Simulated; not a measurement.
# Pt6S4Rb2, a composed functional: a self-consistent calculation at fixed positions

Program: an electronic-structure code (development build), plane waves with its own PAW datasets. The cell is a known structure type with other elements put in, at an estimated volume. It was generated, and needn't be a real material.

## Input

Lengths are in Å, energies in eV and positions fractional. Keys for the starting density, mixing and convergence are left out.

```yaml
crystal:
  lattice:
    - [0.0, 4.085572, 0.0]
    - [7.647765, -2.042786, 0.0]
    - [3.377959, 0.0, -7.768789]
  atoms:
    - { symbol: Pt, position: [0.0606, 0.1212, 0.5979] }
    - { symbol: Pt, position: [0.9394, 0.8788, 0.4021] }
    - { symbol: S, position: [0.1953, 0.3906, 0.3153] }
    - { symbol: S, position: [0.8047, 0.6094, 0.6847] }
    - { symbol: Pt, position: [0.6884, 0.3768, 0.5735] }
    - { symbol: Pt, position: [0.3116, 0.6232, 0.4265] }
    - { symbol: Rb, position: [0.1346, 0.2692, 0.9567] }
    - { symbol: Rb, position: [0.8654, 0.7308, 0.0433] }
    - { symbol: Pt, position: [0.5964, 0.1928, 0.3564] }
    - { symbol: Pt, position: [0.4036, 0.8072, 0.6436] }
    - { symbol: S, position: [0.5204, 0.0408, 0.7605] }
    - { symbol: S, position: [0.4796, 0.9592, 0.2395] }
kpoints:
  mp_grid: { grid: [5, 3, 3], shift: [0.5, 0.5, 0.5] }
magnetization:
  spin_polarized: false
scf:
  occupations: { method: cold, width: 0.0216 }
  lower_state_search: "off"
hamiltonian:
  pseudopotentials: { kind: paw }
  xc: { exchange: r2scan, correlation: pbe }
basis:
  ecutwfc: 500
```

## Result

- Free energy: -85391.9627 eV per cell, -7115.9969 eV per atom (its zero depends on the PAW datasets)
- Energy extrapolated to zero smearing: -85391.9628 eV per cell
- Valence electrons: 150
- k-points at the start of the run: 23
- Spin: not polarised

Electrons near each atom are the smooth valence density's integral over a sphere (radii in Å: Pt 1.40, S 1.32, Rb 1.40). The spheres may overlap, only waves up to 11 Å⁻¹ are summed, and the values aren't ionic charges.

| Atom | Electrons |
|---|---|
| Pt 1 | 17.15 |
| Pt 2 | 17.15 |
| S 3 | 5.55 |
| S 4 | 5.55 |
| Pt 5 | 17.14 |
| Pt 6 | 17.14 |
| Rb 7 | 7.49 |
| Rb 8 | 7.49 |
| Pt 9 | 17.10 |
| Pt 10 | 17.10 |
| S 11 | 5.63 |
| S 12 | 5.63 |

Long-wave Fourier components of the smooth valence density, as its integral over the cell times exp(-iG·r), in electrons:

| h k l | d, Å | Re | Im |
|---|---|---|---|
| 0 0 1 | 7.769 | -65.9 | 0.00 |
| 0 1 0 | 7.013 | 11.9 | 0.00 |
| 0 1 1 | 6.702 | -3.53 | 0.00 |
| 0 1 -1 | 4.405 | -2.85 | 0.00 |
| 0 1 2 | 4.176 | -10.3 | 0.00 |
| 1 0 0 | 3.923 | -4.73 | 0.00 |
| 1 -1 0 | 3.923 | -4.72 | 0.00 |
| 0 0 2 | 3.884 | 15.4 | 0.00 |
| 0 2 1 | 3.818 | -0.47 | 0.00 |
| 1 0 1 | 3.670 | 9.10 | 0.00 |
| 1 -1 -1 | 3.670 | 9.09 | 0.00 |
| 0 2 0 | 3.507 | -19.4 | 0.00 |
| 1 0 -1 | 3.354 | 4.97 | 0.00 |
| 1 -1 1 | 3.354 | 4.97 | 0.00 |

This state isn't known to be the ground state.
